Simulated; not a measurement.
# Mn2As2O8, r2SCAN +U: a self-consistent calculation at fixed positions

Program: an electronic-structure code (development build), plane waves with its own PAW datasets. The cell is a known structure type with other elements put in, at an estimated volume. It was generated, and needn't be a real material.

## Input

Lengths are in Å, energies in eV and positions fractional. Keys for the starting density, mixing and convergence are left out.

```yaml
crystal:
  lattice:
    - [0.0, 4.88450872, 0.0]
    - [2.44225436, -2.44225436, 3.3095043]
    - [-4.88450872, 0.0, 6.61900859]
  atoms:
    - { symbol: Mn, position: [0.0, 0.0, 0.0], spin: 4.5 }
    - { symbol: Mn, position: [0.5, 0.0, 0.5], spin: -4.5 }
    - { symbol: As, position: [0.375, 0.75, 0.875] }
    - { symbol: As, position: [0.875, 0.75, 0.375] }
    - { symbol: O, position: [0.446, 0.35, 0.943] }
    - { symbol: O, position: [0.946, 0.35, 0.443] }
    - { symbol: O, position: [0.3445, 0.153, 0.3055] }
    - { symbol: O, position: [0.8445, 0.153, 0.8055] }
    - { symbol: O, position: [0.172, 0.886, 0.675] }
    - { symbol: O, position: [0.672, 0.886, 0.175] }
    - { symbol: O, position: [0.0375, 0.611, 0.0765] }
    - { symbol: O, position: [0.5375, 0.611, 0.5765] }
kpoints:
  mp_grid: { grid: [4, 5, 3], shift: [0.5, 0.0, 0.0] }
magnetization:
  spin_polarized: true
scf:
  occupations: { method: fermi_dirac, width: 0.1067 }
hamiltonian:
  pseudopotentials: { kind: paw }
  xc: r2scan
  hubbard: { projectors: atomic, sites: [{ species: Mn, l: d, u_eff: 5.88 }] }
basis:
  ecutwfc: 500
```

## Result

- Free energy: -22066.8278 eV per cell, -1838.9023 eV per atom (its zero depends on the PAW datasets)
- Energy extrapolated to zero smearing: -22066.7924 eV per cell
- Valence electrons: 108
- k-points at the start of the run: 30
- Spin: collinear
- Total spin moment of the cell: about 0.0 μB

Electrons near each atom are the smooth valence density's integral over a sphere (radii in Å: Mn 1.40, As 1.40, O 0.95). The spheres may overlap, only waves up to 11 Å⁻¹ are summed, and the values aren't ionic charges. The spin moments are the program's own, from other spheres that don't overlap.

| Atom | Electrons | Spin moment, μB |
|---|---|---|
| Mn 1 | 15.00 | 3.56 |
| Mn 2 | 15.00 | -3.56 |
| As 3 | 13.91 | 0.01 |
| As 4 | 13.91 | -0.01 |
| O 5 | 5.52 | -0.13 |
| O 6 | 5.52 | 0.13 |
| O 7 | 5.52 | 0.11 |
| O 8 | 5.52 | -0.11 |
| O 9 | 5.51 | 0.21 |
| O 10 | 5.51 | -0.21 |
| O 11 | 5.52 | -0.16 |
| O 12 | 5.52 | 0.16 |

Long-wave Fourier components of the smooth valence density, as its integral over the cell times exp(-iG·r), in electrons:

| h k l | d, Å | Re | Im |
|---|---|---|---|
| 0 1 0 | 3.930 | 22.8 | 19.1 |
| 1 0 1 | 3.930 | 22.8 | -19.1 |
| 1 -1 -1 | 3.930 | 22.8 | 19.1 |
| 0 0 2 | 3.930 | 22.8 | 19.1 |
| 1 0 -1 | 3.454 | 0.46 | 0.00 |
| 1 -1 1 | 3.454 | 0.45 | 0.00 |
| 0 1 2 | 3.309 | 4.02 | 0.00 |
| 0 1 -2 | 2.442 | 5.70 | 0.00 |
| 2 -1 0 | 2.442 | 5.69 | 0.00 |
| 1 1 1 | 2.390 | 34.5 | 28.8 |
| 1 -2 -1 | 2.390 | 34.5 | 28.8 |
| 1 0 3 | 2.390 | 34.5 | -28.8 |
| 1 -1 -3 | 2.390 | 34.5 | -28.8 |
| 1 1 -1 | 2.074 | 11.6 | -17.0 |

This state isn't known to be the ground state.
